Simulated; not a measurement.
# Tm2Hg2, LDA +U: a self-consistent calculation at fixed positions

Program: an electronic-structure code (development build), plane waves with its own PAW datasets. The cell is strained, with displaced atoms. It was generated, and needn't be a real material.

## Input

Lengths are in Å, energies in eV and positions fractional. Keys for the starting density, mixing and convergence are left out.

```yaml
crystal:
  lattice:
    - [7.420536, 0.116443, 0.017309]
    - [0.058221, 3.75743, 0.073113]
    - [0.008654, 0.073113, 3.653941]
  atoms:
    - { symbol: Tm, position: [0.21773, 0.525296, 0.509201] }
    - { symbol: Tm, position: [0.726879, 0.572765, 0.383621] }
    - { symbol: Hg, position: [0.008066, 0.963668, 0.001287] }
    - { symbol: Hg, position: [0.515448, 0.047844, 0.021854] }
kpoints:
  mp_grid: { grid: [3, 5, 5], shift: [0.5, 0.5, 0.5] }
magnetization:
  spin_polarized: false
scf:
  occupations: { method: methfessel_paxton, width: 0.139 }
hamiltonian:
  pseudopotentials: { kind: paw }
  xc: lda
  hubbard:
    projectors: all-electron-ortho-atomic
    sites: [{ species: Tm, l: f, u_eff: 3.37 }]
basis:
  ecutwfc: 420
```

## Result

- Free energy: -52407.9019 eV per cell, -13101.9755 eV per atom (its zero depends on the PAW datasets)
- Energy extrapolated to zero smearing: -52407.8907 eV per cell
- Valence electrons: 86
- k-points at the start of the run: 38
- Spin: not polarised

Electrons near each atom are the smooth valence density's integral over a sphere (radii in Å: Tm 1.40, Hg 1.40). The spheres may overlap, only waves up to 11 Å⁻¹ are summed, and the values aren't ionic charges.

| Atom | Electrons |
|---|---|
| Tm 1 | 20.95 |
| Tm 2 | 21.02 |
| Hg 3 | 18.72 |
| Hg 4 | 18.70 |

Eigenvalues of the Hubbard occupation matrices (for one spin):

- Tm 1 4f: 0.48 0.99 0.99 0.99 0.99 1.00 1.00
- Tm 2 4f: 0.48 0.99 0.99 0.99 0.99 1.00 1.00

Long-wave Fourier components of the smooth valence density, as the integral over the cell of the density times exp(-iG·r), in electrons:

| h k l | d, Å | Re | Im |
|---|---|---|---|
| 1 0 0 | 7.418 | 1.27 | 1.07 |
| 0 1 0 | 3.754 | -5.06 | 9.63 |
| 2 0 0 | 3.709 | -4.26 | -16.3 |
| 0 0 1 | 3.652 | -1.74 | -12.8 |
| 1 1 0 | 3.392 | -5.07 | 8.57 |
| 1 -1 0 | 3.308 | 3.29 | -4.59 |
| 1 0 1 | 3.281 | 10.7 | 8.15 |
| 1 0 -1 | 3.271 | -13.4 | 1.07 |
| 2 1 0 | 2.680 | 49.9 | -2.74 |
| 0 1 1 | 2.671 | 49.6 | -1.47 |
| 2 0 1 | 2.607 | 42.3 | 12.5 |
| 2 -1 0 | 2.598 | 43.9 | 15.2 |
| 2 0 -1 | 2.597 | 47.7 | -1.34 |
| 0 1 -1 | 2.567 | 40.7 | -14.0 |

This state isn't known to be the ground state. Spin polarisation was switched off, and a magnetic state may lie much lower.
